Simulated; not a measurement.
# Au2Ba2Sb2, PBE: a self-consistent calculation at fixed positions

Program: an electronic-structure code (development build), plane waves with its own PAW datasets. The cell is strained, with displaced atoms. It was generated, and needn't be a real material.

## Input

Lengths are in Å, energies in eV and positions fractional. Keys for the starting density, mixing and convergence are left out.

```yaml
crystal:
  lattice:
    - [4.738498, 0.019711, 0.019914]
    - [-2.352179, 4.142859, -0.014039]
    - [0.039014, -0.009235, 9.087346]
  atoms:
    - { symbol: Au, position: [0.994544, 0.005839, 0.989846] }
    - { symbol: Au, position: [0.978938, 0.986197, 0.502268] }
    - { symbol: Ba, position: [0.344333, 0.672006, 0.248826] }
    - { symbol: Ba, position: [0.662123, 0.354326, 0.74792] }
    - { symbol: Sb, position: [0.328865, 0.672117, 0.750035] }
    - { symbol: Sb, position: [0.670138, 0.34803, 0.256615] }
kpoints:
  mp_grid: { grid: [4, 4, 2], shift: [0.5, 0.0, 0.0] }
magnetization:
  spin_polarized: false
scf:
  occupations: { method: cold, width: 0.0536 }
  lower_state_search: "off"
hamiltonian:
  pseudopotentials: { kind: paw }
  xc: pbe
basis:
  ecutwfc: 420
```

## Result

- Free energy: -51163.1654 eV per cell, -8527.1942 eV per atom (its zero depends on the PAW datasets)
- Energy extrapolated to zero smearing: -51163.1651 eV per cell
- Valence electrons: 88
- k-points at the start of the run: 16
- Spin: not polarised

Electrons near each atom are the smooth valence density's integral over a sphere (radii in Å: Au 1.40, Ba 1.40, Sb 1.40). The spheres may overlap, only waves up to 11 Å⁻¹ are summed, and the values aren't ionic charges.

| Atom | Electrons |
|---|---|
| Au 1 | 17.69 |
| Au 2 | 17.68 |
| Ba 3 | 7.66 |
| Ba 4 | 7.67 |
| Sb 5 | 13.31 |
| Sb 6 | 13.32 |

Long-wave Fourier components of the smooth valence density, as the integral over the cell of the density times exp(-iG·r), in electrons:

| h k l | d, Å | Re | Im |
|---|---|---|---|
| 0 0 1 | 9.087 | -0.66 | 1.42 |
| 0 0 2 | 4.543 | -4.88 | 2.24 |
| 0 1 0 | 4.153 | 11.8 | 1.94 |
| 1 0 0 | 4.130 | 12.7 | 2.53 |
| 1 -1 0 | 4.101 | 13.8 | 0.68 |
| 0 1 -1 | 3.780 | 9.98 | -2.81 |
| 0 1 1 | 3.774 | -9.39 | 0.25 |
| 1 0 1 | 3.769 | 10.5 | -0.52 |
| 1 0 -1 | 3.751 | -9.91 | -3.13 |
| 1 -1 1 | 3.750 | -9.31 | 1.24 |
| 1 -1 -1 | 3.726 | 9.62 | 0.41 |
| 0 1 -2 | 3.068 | 36.4 | -1.18 |
| 1 0 2 | 3.066 | 35.6 | 2.87 |
| 0 1 2 | 3.062 | 37.7 | 0.51 |

This state isn't known to be the ground state.
